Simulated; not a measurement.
# La2O2Te, a composed functional: a self-consistent calculation at fixed positions

Program: an electronic-structure code (development build), plane waves with its own PAW datasets. The cell is strained, with displaced atoms. It was generated, and needn't be a real material.

## Input

Lengths are in Å, energies in eV and positions fractional. Keys for the starting density, mixing and convergence are left out.

```yaml
crystal:
  lattice:
    - [-0.010031, 4.197177, 0.003767]
    - [4.195387, -0.010031, 0.000817]
    - [2.091378, 2.087582, -6.671473]
  atoms:
    - { symbol: La, position: [0.344409, 0.298064, 0.318161] }
    - { symbol: La, position: [0.686324, 0.612842, 0.717588] }
    - { symbol: O, position: [0.742322, 0.184169, 0.501548] }
    - { symbol: O, position: [0.244041, 0.769307, 0.460525] }
    - { symbol: Te, position: [0.002277, 0.924822, 0.022754] }
kpoints:
  mp_grid: { grid: [5, 5, 3], shift: [0.5, 0.5, 0.0] }
magnetization:
  spin_polarized: false
scf:
  occupations: { method: fermi_dirac, width: 0.0449 }
  lower_state_search: "off"
hamiltonian:
  pseudopotentials: { kind: paw }
  xc: { exchange: { rpbe: 0.81, pbe: 0.19 }, correlation: lyp }
basis:
  ecutwfc: 420
```

## Result

- Free energy: -20636.5120 eV per cell, -4127.3024 eV per atom (its zero depends on the PAW datasets)
- Energy extrapolated to zero smearing: -20636.5120 eV per cell
- Valence electrons: 50
- k-points at the start of the run: 38
- Spin: not polarised

Electrons near each atom are the smooth valence density's integral over a sphere (radii in Å: La 1.40, O 0.95, Te 1.40). The spheres may overlap, only waves up to 11 Å⁻¹ are summed, and the values aren't ionic charges.

| Atom | Electrons |
|---|---|
| La 1 | 8.33 |
| La 2 | 8.11 |
| O 3 | 5.66 |
| O 4 | 5.70 |
| Te 5 | 14.23 |

Long-wave Fourier components of the smooth valence density, as the integral over the cell of the density times exp(-iG·r), in electrons:

| h k l | d, Å | Re | Im |
|---|---|---|---|
| 0 0 1 | 6.674 | -2.66 | -2.87 |
| 1 0 0 | 4.006 | 6.06 | 0.33 |
| 0 1 0 | 4.003 | 7.01 | 3.91 |
| 0 1 1 | 4.002 | 2.41 | 2.28 |
| 1 0 1 | 4.002 | 2.34 | -0.31 |
| 0 0 2 | 3.337 | 11.6 | 1.11 |
| 1 0 -1 | 3.056 | 19.0 | 1.22 |
| 0 1 -1 | 3.053 | 11.7 | 8.45 |
| 0 1 2 | 3.052 | 17.3 | 2.30 |
| 1 0 2 | 3.050 | 18.6 | -4.50 |
| 1 -1 0 | 2.974 | 6.85 | -6.38 |
| 1 1 1 | 2.960 | 8.01 | 0.70 |
| 1 -1 -1 | 2.718 | 13.7 | -4.00 |
| 1 -1 1 | 2.716 | 13.5 | -4.19 |

This state isn't known to be the ground state.
